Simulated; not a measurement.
# Gd2Cs2Cd2Se6, PBE: a self-consistent calculation at fixed positions

Program: an electronic-structure code (development build), plane waves with its own PAW datasets. The cell matches entry 4313792 of the Crystallography Open Database, at 1.041 times its volume per atom.

## Input

Lengths are in Å, energies in eV and positions fractional. Keys for the starting density, mixing and convergence are left out.

```yaml
crystal:
  lattice:
    - [4.336013, 0.0, 0.0]
    - [2.168007, -8.022698, 0.0]
    - [0.0, 0.0, -11.305011]
  atoms:
    - { symbol: Gd, position: [0.0, 0.0, 0.0] }
    - { symbol: Gd, position: [0.0, 0.0, 0.5] }
    - { symbol: Cs, position: [0.74231, 0.51538, 0.75] }
    - { symbol: Cs, position: [0.25769, 0.48462, 0.25] }
    - { symbol: Cd, position: [0.45829, 0.08342, 0.75] }
    - { symbol: Cd, position: [0.54171, 0.91658, 0.25] }
    - { symbol: Se, position: [0.37863, 0.24274, 0.95287] }
    - { symbol: Se, position: [0.62137, 0.75726, 0.45287] }
    - { symbol: Se, position: [0.62137, 0.75726, 0.04713] }
    - { symbol: Se, position: [0.37863, 0.24274, 0.54713] }
    - { symbol: Se, position: [0.0596, 0.8808, 0.75] }
    - { symbol: Se, position: [0.9404, 0.1192, 0.25] }
kpoints:
  mp_grid: { grid: [4, 3, 2], shift: [0.0, 0.5, 0.5] }
magnetization:
  spin_polarized: false
scf:
  occupations: { method: fermi_dirac }
  lower_state_search: "off"
hamiltonian:
  pseudopotentials: { kind: paw }
  xc: pbe
basis:
  ecutwfc: 420
```

## Result

- Free energy: -79331.2411 eV per cell, -6610.9368 eV per atom (its zero depends on the PAW datasets)
- Energy extrapolated to zero smearing: -79330.3783 eV per cell
- Valence electrons: 190
- k-points at the start of the run: 7
- Spin: not polarised

Electrons near each atom are the smooth valence density's integral over a sphere (radii in Å: Gd 1.40, Cs 1.40, Cd 1.40, Se 1.40). The spheres may overlap, only waves up to 11 Å⁻¹ are summed, and the values aren't ionic charges.

| Atom | Electrons |
|---|---|
| Gd 1 | 15.73 |
| Gd 2 | 15.73 |
| Cs 3 | 6.70 |
| Cs 4 | 6.70 |
| Cd 5 | 18.78 |
| Cd 6 | 18.78 |
| Se 7 | 15.01 |
| Se 8 | 15.01 |
| Se 9 | 15.01 |
| Se 10 | 15.01 |
| Se 11 | 15.06 |
| Se 12 | 15.06 |

Long-wave Fourier components of the smooth valence density, as its integral over the cell times exp(-iG·r), in electrons:

| h k l | d, Å | Re | Im |
|---|---|---|---|
| 0 1 0 | 8.023 | 75.0 | 0.00 |
| 0 1 1 | 6.543 | 14.0 | 0.00 |
| 0 1 -1 | 6.543 | -14.0 | 0.00 |
| 0 0 2 | 5.652 | 1.11 | 0.00 |
| 0 1 2 | 4.621 | -8.06 | 0.00 |
| 0 1 -2 | 4.621 | -8.06 | 0.00 |
| 1 0 0 | 4.186 | -18.6 | 0.00 |
| 1 1 0 | 4.186 | -18.6 | 0.00 |
| 0 2 0 | 4.011 | 1.43 | 0.00 |
| 1 0 1 | 3.925 | 18.4 | 0.00 |
| 1 0 -1 | 3.925 | -18.4 | 0.00 |
| 1 1 1 | 3.925 | -18.4 | 0.00 |
| 1 1 -1 | 3.925 | 18.4 | 0.00 |
| 0 2 1 | 3.780 | 4.64 | 0.00 |

This state isn't known to be the ground state.
